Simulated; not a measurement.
# Ba8Ge4Ga3N4, r2SCAN: a self-consistent calculation at fixed positions

Program: an electronic-structure code (development build), plane waves with its own PAW datasets. The cell is a crystal's, with a point defect. It was generated, and needn't be a real material.

## Input

Lengths are in Å, energies in eV and positions fractional. Keys for the starting density, mixing and convergence are left out.

```yaml
crystal:
  lattice:
    - [7.030783, 4.190365, 0.040045]
    - [-6.970926, 4.087301, -0.013271]
    - [-2.876821, 0.00661, 8.830318]
  atoms:
    - { symbol: Ba, position: [0.027455, 0.230405, 0.034749] }
    - { symbol: Ba, position: [0.532499, 0.749181, 0.040672] }
    - { symbol: Ba, position: [0.471576, 0.268118, 0.948654] }
    - { symbol: Ba, position: [0.969564, 0.750131, 0.953651] }
    - { symbol: Ba, position: [0.03946, 0.22984, 0.616886] }
    - { symbol: Ba, position: [0.543565, 0.730382, 0.61956] }
    - { symbol: Ba, position: [0.481108, 0.28029, 0.400521] }
    - { symbol: Ba, position: [0.989012, 0.774354, 0.393504] }
    - { symbol: Ge, position: [0.783316, 0.453174, 0.702111] }
    - { symbol: Ge, position: [0.30511, 0.946727, 0.711514] }
    - { symbol: Ge, position: [0.707312, 0.040846, 0.299957] }
    - { symbol: Ge, position: [0.204646, 0.570619, 0.289543] }
    - { symbol: Ga, position: [0.841575, 0.372251, 0.278278] }
    - { symbol: Ga, position: [0.353586, 0.896587, 0.261523] }
    - { symbol: Ga, position: [0.649512, 0.100935, 0.729955] }
    - { symbol: "N", position: [0.231298, 0.083231, 0.162615] }
    - { symbol: "N", position: [0.704987, 0.518733, 0.171074] }
    - { symbol: "N", position: [0.28428, 0.474016, 0.83368] }
    - { symbol: "N", position: [0.786075, 0.965419, 0.824381] }
kpoints:
  mp_grid: { grid: [3, 3, 2], shift: [0.5, 0.0, 0.5] }
magnetization:
  spin_polarized: false
scf:
  occupations: { method: fermi_dirac }
  lower_state_search: "off"
hamiltonian:
  pseudopotentials: { kind: paw }
  xc: r2scan
basis:
  ecutwfc: 500
```

## Result

- Free energy: -77847.2713 eV per cell, -4097.2248 eV per atom (its zero depends on the PAW datasets)
- Energy extrapolated to zero smearing: -77847.1556 eV per cell
- Valence electrons: 195
- k-points at the start of the run: 9
- Spin: not polarised

Electrons near each atom are the smooth valence density's integral over a sphere (radii in Å: Ba 1.40, Ge 1.40, Ga 1.40, N 1.02). The spheres may overlap, only waves up to 11 Å⁻¹ are summed, and the values aren't ionic charges.

| Atom | Electrons |
|---|---|
| Ba 1 | 7.46 |
| Ba 2 | 7.37 |
| Ba 3 | 7.41 |
| Ba 4 | 7.38 |
| Ba 5 | 7.39 |
| Ba 6 | 7.40 |
| Ba 7 | 7.42 |
| Ba 8 | 7.39 |
| Ge 9 | 12.88 |
| Ge 10 | 12.85 |
| Ge 11 | 13.05 |
| Ge 12 | 13.08 |
| Ga 13 | 12.43 |
| Ga 14 | 12.31 |
| Ga 15 | 12.59 |
| N 16 | 4.70 |
| N 17 | 4.71 |
| N 18 | 4.53 |
| N 19 | 4.83 |

Long-wave Fourier components of the smooth valence density, as its integral over the cell times exp(-iG·r), in electrons:

| h k l | d, Å | Re | Im |
|---|---|---|---|
| 0 0 1 | 8.841 | -2.84 | -9.61 |
| 1 0 0 | 7.082 | -10.1 | 10.7 |
| 0 1 0 | 6.982 | 10.5 | -7.19 |
| 1 -1 0 | 6.664 | -38.0 | -2.39 |
| 1 -1 -1 | 6.335 | 10.1 | -11.4 |
| 1 0 -1 | 6.008 | 10.2 | 3.55 |
| 0 1 1 | 5.983 | 5.43 | 8.77 |
| 1 0 1 | 5.146 | -8.90 | -11.1 |
| 0 1 -1 | 5.085 | -6.67 | -6.71 |
| 1 -1 1 | 4.678 | 21.9 | 13.4 |
| 0 0 2 | 4.420 | -56.2 | 3.80 |
| 1 -1 -2 | 4.348 | 53.3 | 5.44 |
| 1 1 0 | 4.138 | 0.89 | -9.81 |
| 0 1 2 | 4.051 | -11.4 | 2.57 |

This state isn't known to be the ground state.
